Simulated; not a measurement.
# H8Al8Sr4, a composed functional: a self-consistent calculation at fixed positions

Program: an electronic-structure code (development build), plane waves with its own PAW datasets. The cell is strained, with displaced atoms. It was generated, and needn't be a real material.

## Input

Lengths are in Å, energies in eV and positions fractional. Keys for the starting density, mixing and convergence are left out.

```yaml
crystal:
  lattice:
    - [4.433829, 7.669034, 0.000163]
    - [-4.676652, 7.809228, -0.017471]
    - [0.009199, -0.005213, 4.600357]
  atoms:
    - { symbol: H, position: [0.168917, 0.164896, 0.102894] }
    - { symbol: H, position: [0.16595, 0.667215, 0.104158] }
    - { symbol: H, position: [0.666751, 0.16543, 0.094208] }
    - { symbol: H, position: [0.657638, 0.67552, 0.10145] }
    - { symbol: H, position: [0.328246, 0.341789, 0.906939] }
    - { symbol: H, position: [0.331905, 0.836369, 0.901357] }
    - { symbol: H, position: [0.830326, 0.332797, 0.903639] }
    - { symbol: H, position: [0.834876, 0.836998, 0.901353] }
    - { symbol: Al, position: [0.171951, 0.164639, 0.459924] }
    - { symbol: Al, position: [0.171223, 0.661033, 0.458208] }
    - { symbol: Al, position: [0.663707, 0.167476, 0.461041] }
    - { symbol: Al, position: [0.663419, 0.661143, 0.443385] }
    - { symbol: Al, position: [0.338787, 0.329661, 0.539187] }
    - { symbol: Al, position: [0.336938, 0.836412, 0.553688] }
    - { symbol: Al, position: [0.835321, 0.336027, 0.545641] }
    - { symbol: Al, position: [0.83078, 0.833271, 0.539161] }
    - { symbol: Sr, position: [0.99436, 0.003039, 0.993582] }
    - { symbol: Sr, position: [0.001535, 0.497683, 0.992261] }
    - { symbol: Sr, position: [0.504494, 0.994379, 0.999266] }
    - { symbol: Sr, position: [0.497773, 0.501189, 0.989631] }
kpoints:
  mp_grid: { grid: [3, 3, 4], shift: [0.0, 0.0, 0.0] }
magnetization:
  spin_polarized: false
scf:
  occupations: { method: fermi_dirac }
  lower_state_search: "off"
hamiltonian:
  pseudopotentials: { kind: paw }
  xc: { exchange: pbe, correlation: lyp }
basis:
  ecutwfc: 420
```

## Result

- Free energy: -18612.1341 eV per cell, -930.6067 eV per atom (its zero depends on the PAW datasets)
- Energy extrapolated to zero smearing: -18612.1164 eV per cell
- Valence electrons: 72
- k-points at the start of the run: 19
- Spin: not polarised

Electrons near each atom are the smooth valence density's integral over a sphere (radii in Å: H 0.66, Al 1.40, Sr 1.40). The spheres may overlap, only waves up to 11 Å⁻¹ are summed, and the values aren't ionic charges.

| Atom | Electrons |
|---|---|
| H 1 | 0.71 |
| H 2 | 0.71 |
| H 3 | 0.70 |
| H 4 | 0.73 |
| H 5 | 0.70 |
| H 6 | 0.72 |
| H 7 | 0.71 |
| H 8 | 0.71 |
| Al 9 | 2.31 |
| Al 10 | 2.28 |
| Al 11 | 2.28 |
| Al 12 | 2.37 |
| Al 13 | 2.30 |
| Al 14 | 2.34 |
| Al 15 | 2.29 |
| Al 16 | 2.26 |
| Sr 17 | 8.03 |
| Sr 18 | 8.03 |
| Sr 19 | 8.04 |
| Sr 20 | 8.04 |

Long-wave Fourier components of the smooth valence density, as its integral over the cell times exp(-iG·r), in electrons:

| h k l | d, Å | Re | Im |
|---|---|---|---|
| 0 1 0 | 7.957 | -0.02 | 0.02 |
| 1 0 0 | 7.744 | -0.37 | 0.24 |
| 1 1 0 | 7.736 | -0.08 | 0.04 |
| 0 0 1 | 4.600 | 20.5 | 1.03 |
| 1 -1 0 | 4.554 | 0.00 | 1.16 |
| 1 2 0 | 4.549 | -0.01 | -0.21 |
| 2 1 0 | 4.429 | -0.01 | 0.29 |
| 0 1 -1 | 3.990 | 0.00 | 0.44 |
| 0 2 0 | 3.979 | 16.2 | 0.33 |
| 0 1 1 | 3.975 | 0.17 | -0.14 |
| 1 0 1 | 3.959 | 0.15 | 0.43 |
| 1 1 -1 | 3.958 | 0.08 | -0.37 |
| 1 0 -1 | 3.951 | 0.04 | 0.09 |
| 1 1 1 | 3.950 | 0.12 | 0.58 |

This state isn't known to be the ground state.
